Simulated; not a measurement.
# LaNi2Si2, a composed functional: a self-consistent calculation at fixed positions

Program: an electronic-structure code (development build), plane waves with its own PAW datasets. The cell is a known structure type with other elements put in, at an estimated volume. It was generated, and needn't be a real material.

## Input

Lengths are in Å, energies in eV and positions fractional. Keys for the starting density, mixing and convergence are left out.

```yaml
crystal:
  lattice:
    - [0.0, 3.956232, 0.0]
    - [3.956232, 0.0, 0.0]
    - [1.978116, 1.978116, -5.051641]
  atoms:
    - { symbol: La, position: [0.0, 0.0, 0.0] }
    - { symbol: Ni, position: [0.75, 0.25, 0.5] }
    - { symbol: Ni, position: [0.25, 0.75, 0.5] }
    - { symbol: Si, position: [0.375, 0.375, 0.25] }
    - { symbol: Si, position: [0.625, 0.625, 0.75] }
kpoints:
  mp_grid: { grid: [5, 5, 4], shift: [0.0, 0.0, 0.0] }
magnetization:
  spin_polarized: false
scf:
  occupations: { method: tetrahedron }
  lower_state_search: "off"
hamiltonian:
  pseudopotentials: { kind: paw }
  xc: { exchange: r2scan, correlation: pbe }
basis:
  ecutwfc: 500
```

## Result

- Free energy: -19235.1288 eV per cell, -3847.0258 eV per atom (its zero depends on the PAW datasets)
- Valence electrons: 55
- k-points at the start of the run: 33
- Spin: not polarised

Electrons near each atom are the smooth valence density's integral over a sphere (radii in Å: La 1.40, Ni 1.38, Si 1.40). The spheres may overlap, only waves up to 11 Å⁻¹ are summed, and the values aren't ionic charges.

| Atom | Electrons |
|---|---|
| La 1 | 8.33 |
| Ni 2 | 17.89 |
| Ni 3 | 17.89 |
| Si 4 | 3.72 |
| Si 5 | 3.72 |

Long-wave Fourier components of the smooth valence density, as its integral over the cell times exp(-iG·r), in electrons:

| h k l | d, Å | Re | Im |
|---|---|---|---|
| 0 0 1 | 5.052 | -25.0 | 0.00 |
| 0 1 0 | 3.684 | 2.95 | 0.00 |
| 0 1 1 | 3.684 | 2.95 | 0.00 |
| 1 0 0 | 3.684 | 2.95 | 0.00 |
| 1 0 1 | 3.684 | 2.95 | 0.00 |
| 1 1 1 | 2.797 | -21.2 | 0.00 |
| 1 -1 0 | 2.797 | -21.2 | 0.00 |
| 0 1 2 | 2.564 | 3.78 | 0.00 |
| 0 1 -1 | 2.564 | 3.78 | 0.00 |
| 1 0 2 | 2.564 | 3.78 | 0.00 |
| 1 0 -1 | 2.564 | 3.78 | 0.00 |
| 0 0 2 | 2.526 | 26.3 | 0.00 |
| 1 1 0 | 2.447 | 26.9 | 0.00 |
| 1 1 2 | 2.447 | 26.9 | 0.00 |

This state isn't known to be the ground state.
